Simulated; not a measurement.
# SiBeO4Li2, a composed functional: a self-consistent calculation at fixed positions

Program: an electronic-structure code (development build), plane waves with its own PAW datasets. The cell is a known structure type with other elements put in, then strained and with its atoms displaced. It was generated, and needn't be a real material.

## Input

Lengths are in Å, energies in eV and positions fractional. Keys for the starting density, mixing and convergence are left out.

```yaml
crystal:
  lattice:
    - [-2.348752, 2.187364, 3.117949]
    - [2.200656, -2.212402, 3.022192]
    - [2.454389, 2.318038, -3.137431]
  atoms:
    - { symbol: Si, position: [0.968455, 0.006965, 0.989189] }
    - { symbol: Be, position: [0.494362, 0.500561, 0.983883] }
    - { symbol: O, position: [0.302885, 0.31583, 0.355709] }
    - { symbol: O, position: [0.679814, 0.072914, 0.01774] }
    - { symbol: O, position: [0.943507, 0.914197, 0.591634] }
    - { symbol: O, position: [0.027107, 0.674164, 0.00463] }
    - { symbol: Li, position: [0.785695, 0.216404, 0.49507] }
    - { symbol: Li, position: [0.216837, 0.76891, 0.502065] }
kpoints:
  mp_grid: { grid: [3, 3, 3], shift: [0, 0, 0] }
magnetization:
  spin_polarized: false
scf:
  occupations: { method: fermi_dirac }
hamiltonian:
  pseudopotentials: { kind: paw }
  xc: { preset: r2scan0, exx: 0.137 }
basis:
  ecutwfc: 500
```

## Result

The hybrid ran on the mesh above. Its free energy and density were then corrected to a 5×5×5 mesh, by adding the change that an r2SCAN run showed between the two meshes.

- Free energy: -3419.5320 eV per cell, -427.4415 eV per atom (its zero depends on the PAW datasets)
- Valence electrons: 36
- k-points at the start of the run: 14
- Spin: not polarised

Electrons near each atom are the smooth valence density's integral over a sphere (radii in Å: Si 1.40, Be 1.31, O 0.95, Li 1.40). The spheres may overlap, only waves up to 11 Å⁻¹ are summed, and the values aren't ionic charges.

| Atom | Electrons |
|---|---|
| Si 1 | 10.35 |
| Be 2 | 1.13 |
| O 3 | 6.03 |
| O 4 | 6.12 |
| O 5 | 5.99 |
| O 6 | 6.00 |
| Li 7 | 5.18 |
| Li 8 | 5.74 |

Long-wave Fourier components of the smooth valence density, as the integral over the cell of the density times exp(-iG·r), in electrons:

| h k l | d, Å | Re | Im |
|---|---|---|---|
| 1 0 -1 | 3.794 | 4.24 | 1.50 |
| 0 1 -1 | 3.641 | 5.39 | -0.71 |
| 0 1 0 | 3.621 | 6.16 | 0.19 |
| 1 0 0 | 3.618 | 7.78 | 0.94 |
| 0 0 1 | 3.310 | 0.18 | -1.86 |
| 1 -1 0 | 3.162 | 0.58 | -0.89 |
| 1 1 -1 | 3.067 | -5.38 | -0.28 |
| 1 -1 -1 | 2.324 | -7.92 | 0.18 |
| 1 1 -2 | 2.296 | 3.08 | 12.6 |
| 1 -1 1 | 2.251 | -6.03 | -0.88 |
| 2 0 -1 | 2.233 | 3.66 | -11.2 |
| 1 1 0 | 2.207 | 2.17 | 12.3 |
| 0 2 -1 | 2.171 | 3.55 | -12.1 |
| 1 0 -2 | 2.020 | -0.34 | 7.14 |

This state isn't known to be the ground state.
